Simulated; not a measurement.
# Au2Tl2Cl8, PBE: a self-consistent calculation at fixed positions

Program: an electronic-structure code (development build), plane waves with its own PAW datasets. The cell is strained, with displaced atoms. It was generated, and needn't be a real material.

## Input

Lengths are in Å, energies in eV and positions fractional. Keys for the starting density, mixing and convergence are left out.

```yaml
crystal:
  lattice:
    - [-0.09603, 5.835744, -0.063536]
    - [6.354695, -3.019243, 0.03183]
    - [2.079572, 0.069826, -9.773852]
  atoms:
    - { symbol: Au, position: [0.989534, 0.508366, 0.483562] }
    - { symbol: Au, position: [0.533696, 0.504665, 0.007895] }
    - { symbol: Tl, position: [0.261019, 0.030849, 0.748586] }
    - { symbol: Tl, position: [0.823297, 0.004775, 0.258191] }
    - { symbol: Cl, position: [0.810164, 0.110901, 0.576591] }
    - { symbol: Cl, position: [0.701451, 0.898112, 0.911011] }
    - { symbol: Cl, position: [0.184625, 0.874077, 0.427176] }
    - { symbol: Cl, position: [0.361185, 0.128963, 0.075386] }
    - { symbol: Cl, position: [0.72903, 0.55982, 0.631502] }
    - { symbol: Cl, position: [0.222501, 0.421302, 0.85055] }
    - { symbol: Cl, position: [0.241111, 0.485008, 0.375457] }
    - { symbol: Cl, position: [0.778557, 0.508633, 0.16597] }
kpoints:
  mp_grid: { grid: [4, 3, 2], shift: [0.0, 0.0, 0.5] }
magnetization:
  spin_polarized: false
scf:
  occupations: { method: fermi_dirac }
  lower_state_search: "off"
hamiltonian:
  pseudopotentials: { kind: paw }
  xc: pbe
basis:
  ecutwfc: 420
```

## Result

- Free energy: -57827.1369 eV per cell, -4818.9281 eV per atom (its zero depends on the PAW datasets)
- Energy extrapolated to zero smearing: -57827.1348 eV per cell
- Valence electrons: 120
- k-points at the start of the run: 12
- Spin: not polarised

Electrons near each atom are the smooth valence density's integral over a sphere (radii in Å: Au 1.40, Tl 1.40, Cl 1.28). The spheres may overlap, only waves up to 11 Å⁻¹ are summed, and the values aren't ionic charges.

| Atom | Electrons |
|---|---|
| Au 1 | 18.52 |
| Au 2 | 17.98 |
| Tl 3 | 11.09 |
| Tl 4 | 11.09 |
| Cl 5 | 6.12 |
| Cl 6 | 6.12 |
| Cl 7 | 6.24 |
| Cl 8 | 6.18 |
| Cl 9 | 6.25 |
| Cl 10 | 6.18 |
| Cl 11 | 6.92 |
| Cl 12 | 6.35 |

Long-wave Fourier components of the smooth valence density, as its integral over the cell times exp(-iG·r), in electrons:

| h k l | d, Å | Re | Im |
|---|---|---|---|
| 0 0 1 | 9.772 | -2.86 | -2.19 |
| 0 1 0 | 6.165 | -16.8 | -2.25 |
| 0 1 1 | 5.787 | 3.18 | 0.08 |
| 1 -1 0 | 5.348 | 8.10 | -5.28 |
| 1 0 0 | 5.200 | 4.65 | 4.44 |
| 0 0 2 | 4.886 | 18.0 | 3.20 |
| 1 -1 -1 | 4.838 | 26.9 | -4.61 |
| 1 0 1 | 4.809 | -26.3 | -3.74 |
| 0 1 -1 | 4.784 | -1.04 | -7.64 |
| 1 -1 1 | 4.558 | 40.1 | 0.34 |
| 1 0 -1 | 4.399 | -46.0 | 7.84 |
| 0 1 2 | 4.290 | -41.0 | 2.66 |
| 1 0 2 | 3.768 | 12.5 | 9.78 |
| 1 -1 -2 | 3.741 | 12.3 | 0.40 |

This state isn't known to be the ground state.
